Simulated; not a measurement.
# Tl4Br4, r2SCAN: a self-consistent calculation at fixed positions

Program: an electronic-structure code (development build), plane waves with its own PAW datasets. The cell is strained, with displaced atoms. It was generated, and needn't be a real material.

## Input

Lengths are in Å, energies in eV and positions fractional. Keys for the starting density, mixing and convergence are left out.

```yaml
crystal:
  lattice:
    - [8.240611, 4.149599, 0.072489]
    - [0.007371, 8.284456, 0.069864]
    - [0.018778, 0.034932, 3.997497]
  atoms:
    - { symbol: Tl, position: [0.997171, 0.017099, 0.019689] }
    - { symbol: Tl, position: [0.001748, 0.499708, 0.037679] }
    - { symbol: Tl, position: [0.488694, 0.263304, 0.015144] }
    - { symbol: Tl, position: [0.461009, 0.746782, 0.008435] }
    - { symbol: Br, position: [0.275929, 0.101841, 0.471751] }
    - { symbol: Br, position: [0.269243, 0.61692, 0.499986] }
    - { symbol: Br, position: [0.762916, 0.369994, 0.499188] }
    - { symbol: Br, position: [0.749203, 0.847157, 0.476224] }
kpoints:
  mp_grid: { grid: [3, 3, 5], shift: [0.5, 0.5, 0.5] }
magnetization:
  spin_polarized: false
scf:
  occupations: { method: fermi_dirac }
  lower_state_search: "off"
hamiltonian:
  pseudopotentials: { kind: paw }
  xc: r2scan
basis:
  ecutwfc: 500
```

## Result

- Free energy: -57013.2517 eV per cell, -7126.6565 eV per atom (its zero depends on the PAW datasets)
- Energy extrapolated to zero smearing: -57013.2517 eV per cell
- Valence electrons: 80
- k-points at the start of the run: 23
- Spin: not polarised

Electrons near each atom are the smooth valence density's integral over a sphere (radii in Å: Tl 1.40, Br 1.40). The spheres may overlap, only waves up to 11 Å⁻¹ are summed, and the values aren't ionic charges.

| Atom | Electrons |
|---|---|
| Tl 1 | 11.10 |
| Tl 2 | 11.10 |
| Tl 3 | 11.11 |
| Tl 4 | 11.14 |
| Br 5 | 6.06 |
| Br 6 | 6.07 |
| Br 7 | 6.04 |
| Br 8 | 6.03 |

Long-wave Fourier components of the smooth valence density, as the integral over the cell of the density times exp(-iG·r), in electrons:

| h k l | d, Å | Re | Im |
|---|---|---|---|
| 1 0 0 | 8.237 | -0.96 | -3.41 |
| 1 1 0 | 7.405 | 2.32 | -1.84 |
| 0 1 0 | 7.396 | -1.54 | -0.15 |
| 2 1 0 | 4.580 | -3.10 | -2.74 |
| 1 -1 0 | 4.573 | -1.10 | 0.68 |
| 1 2 0 | 4.142 | 17.7 | -2.13 |
| 2 0 0 | 4.118 | 17.2 | 8.75 |
| 0 0 1 | 3.997 | 17.5 | -5.86 |
| 2 2 0 | 3.703 | 2.70 | -5.42 |
| 0 2 0 | 3.698 | -0.19 | -0.70 |
| 1 0 1 | 3.609 | 0.53 | -4.22 |
| 1 0 -1 | 3.583 | 1.00 | -0.99 |
| 1 1 1 | 3.546 | 2.82 | 2.08 |
| 0 1 1 | 3.533 | -0.87 | -1.29 |

This state isn't known to be the ground state.
